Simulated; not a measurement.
# Ag4In2La2, r2SCAN: a self-consistent calculation at fixed positions

Program: an electronic-structure code (development build), plane waves with its own PAW datasets. The cell is disordered. It was generated, and needn't be a real material.

## Input

Lengths are in Å, energies in eV and positions fractional. Keys for the starting density, mixing and convergence are left out.

```yaml
crystal:
  lattice:
    - [5.916715, 0.750946, 0.028571]
    - [-0.516108, 5.770682, -0.740978]
    - [-1.039948, -0.442171, 5.821774]
  atoms:
    - { symbol: Ag, position: [0.395986, 0.041698, 0.135198] }
    - { symbol: Ag, position: [0.614866, 0.511149, 0.278841] }
    - { symbol: Ag, position: [0.157436, 0.223751, 0.765261] }
    - { symbol: Ag, position: [0.709117, 0.056158, 0.742344] }
    - { symbol: In, position: [0.837183, 0.581155, 0.750271] }
    - { symbol: In, position: [0.056001, 0.437167, 0.185914] }
    - { symbol: La, position: [0.918817, 0.959521, 0.279582] }
    - { symbol: La, position: [0.318103, 0.691765, 0.661575] }
kpoints:
  mp_grid: { grid: [3, 3, 3], shift: [0.5, 0.5, 0.0] }
magnetization:
  spin_polarized: false
scf:
  occupations: { method: fermi_dirac }
  lower_state_search: "off"
hamiltonian:
  pseudopotentials: { kind: paw }
  xc: r2scan
basis:
  ecutwfc: 500
```

## Result

- Free energy: -54168.7618 eV per cell, -6771.0952 eV per atom (its zero depends on the PAW datasets)
- Energy extrapolated to zero smearing: -54168.6828 eV per cell
- Valence electrons: 124
- k-points at the start of the run: 14
- Spin: not polarised

Electrons near each atom are the smooth valence density's integral over a sphere (radii in Å: Ag 1.40, In 1.40, La 1.40). The spheres may overlap, only waves up to 11 Å⁻¹ are summed, and the values aren't ionic charges.

| Atom | Electrons |
|---|---|
| Ag 1 | 18.06 |
| Ag 2 | 18.04 |
| Ag 3 | 18.18 |
| Ag 4 | 18.03 |
| In 5 | 11.58 |
| In 6 | 11.63 |
| La 7 | 8.24 |
| La 8 | 8.26 |

Long-wave Fourier components of the smooth valence density, as the integral over the cell of the density times exp(-iG·r), in electrons:

| h k l | d, Å | Re | Im |
|---|---|---|---|
| 1 0 0 | 5.868 | -1.37 | 5.31 |
| 0 1 0 | 5.743 | 3.21 | -15.0 |
| 0 0 1 | 5.740 | 7.49 | 4.18 |
| 1 0 -1 | 4.518 | 1.43 | -22.9 |
| 0 1 -1 | 4.481 | 2.02 | -21.8 |
| 1 1 0 | 4.112 | -20.4 | -13.0 |
| 1 -1 0 | 4.097 | 2.26 | 0.18 |
| 1 1 -1 | 3.829 | -8.19 | 3.91 |
| 1 0 1 | 3.786 | -3.92 | 5.43 |
| 0 1 1 | 3.739 | 15.2 | 4.65 |
| 1 -1 1 | 3.344 | -28.4 | -7.17 |
| 1 -1 -1 | 3.326 | 13.6 | -3.73 |
| 1 1 1 | 3.005 | -26.0 | -10.6 |
| 2 0 0 | 2.934 | -9.06 | -10.1 |

This state isn't known to be the ground state.
